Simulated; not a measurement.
# AgSb2F12, r2SCAN: a self-consistent calculation at fixed positions

Program: an electronic-structure code (development build), plane waves with its own PAW datasets. The cell is a known structure type with other elements put in, at an estimated volume, with no exact symmetry. It was generated, and needn't be a real material.

## Input

Lengths are in Å, energies in eV and positions fractional. Keys for the starting density, mixing and convergence are left out.

```yaml
crystal:
  lattice:
    - [5.11379196, 0.02489669, 0.04096189]
    - [2.26080614, 4.93542705, -0.02413472]
    - [0.22437835, 2.21435886, 8.43375095]
  atoms:
    - { symbol: Ag, position: [0.490528, 0.502159, 0.501328] }
    - { symbol: Sb, position: [0.735901, 0.006318, 0.229907] }
    - { symbol: Sb, position: [0.276006, 0.974913, 0.769067] }
    - { symbol: F, position: [0.348916, 0.224605, 0.229169] }
    - { symbol: F, position: [0.664327, 0.758596, 0.774479] }
    - { symbol: F, position: [0.772164, 0.219901, 0.368486] }
    - { symbol: F, position: [0.225903, 0.766119, 0.631415] }
    - { symbol: F, position: [0.695881, 0.772593, 0.131036] }
    - { symbol: F, position: [0.310137, 0.230163, 0.870387] }
    - { symbol: F, position: [0.79484, 0.23945, 0.05863] }
    - { symbol: F, position: [0.2008, 0.76762, 0.940818] }
    - { symbol: F, position: [0.69324, 0.761874, 0.436723] }
    - { symbol: F, position: [0.312933, 0.218041, 0.574211] }
    - { symbol: F, position: [0.12283, 0.777361, 0.297902] }
    - { symbol: F, position: [0.874803, 0.192286, 0.719432] }
kpoints:
  mp_grid: { grid: [4, 4, 2], shift: [0.5, 0.5, 0.5] }
magnetization:
  spin_polarized: false
scf:
  occupations: { method: fermi_dirac }
  lower_state_search: "off"
hamiltonian:
  pseudopotentials: { kind: paw }
  xc: r2scan
basis:
  ecutwfc: 500
```

## Result

- Free energy: -30317.2005 eV per cell, -2021.1467 eV per atom (its zero depends on the PAW datasets)
- Energy extrapolated to zero smearing: -30317.1379 eV per cell
- Valence electrons: 133
- k-points at the start of the run: 16
- Spin: not polarised

Electrons near each atom are the smooth valence density's integral over a sphere (radii in Å: Ag 1.40, Sb 1.40, F 0.96). The spheres may overlap, only waves up to 11 Å⁻¹ are summed, and the values aren't ionic charges.

| Atom | Electrons |
|---|---|
| Ag 1 | 17.97 |
| Sb 2 | 14.70 |
| Sb 3 | 14.59 |
| F 4 | 6.79 |
| F 5 | 6.79 |
| F 6 | 6.78 |
| F 7 | 6.79 |
| F 8 | 6.82 |
| F 9 | 6.76 |
| F 10 | 6.78 |
| F 11 | 6.81 |
| F 12 | 6.75 |
| F 13 | 6.78 |
| F 14 | 6.80 |
| F 15 | 6.77 |

Long-wave Fourier components of the smooth valence density, as the integral over the cell of the density times exp(-iG·r), in electrons:

| h k l | d, Å | Re | Im |
|---|---|---|---|
| 0 0 1 | 8.450 | -15.2 | 0.74 |
| 0 1 0 | 4.774 | 17.9 | 2.00 |
| 0 1 1 | 4.677 | 14.8 | -0.80 |
| 1 0 0 | 4.626 | -19.7 | -0.20 |
| 1 1 0 | 4.380 | 14.5 | 2.00 |
| 0 0 2 | 4.225 | -13.2 | 0.60 |
| 1 0 -1 | 4.191 | -13.9 | 2.02 |
| 1 1 1 | 4.162 | 14.9 | 0.05 |
| 1 0 1 | 3.937 | 42.2 | 0.69 |
| 0 1 -1 | 3.778 | 17.5 | -1.29 |
| 1 1 -1 | 3.663 | -39.4 | -2.04 |
| 0 1 2 | 3.638 | -38.0 | -0.34 |
| 1 1 2 | 3.309 | 16.9 | 0.57 |
| 1 0 -2 | 3.241 | -16.4 | -1.98 |

This state isn't known to be the ground state.
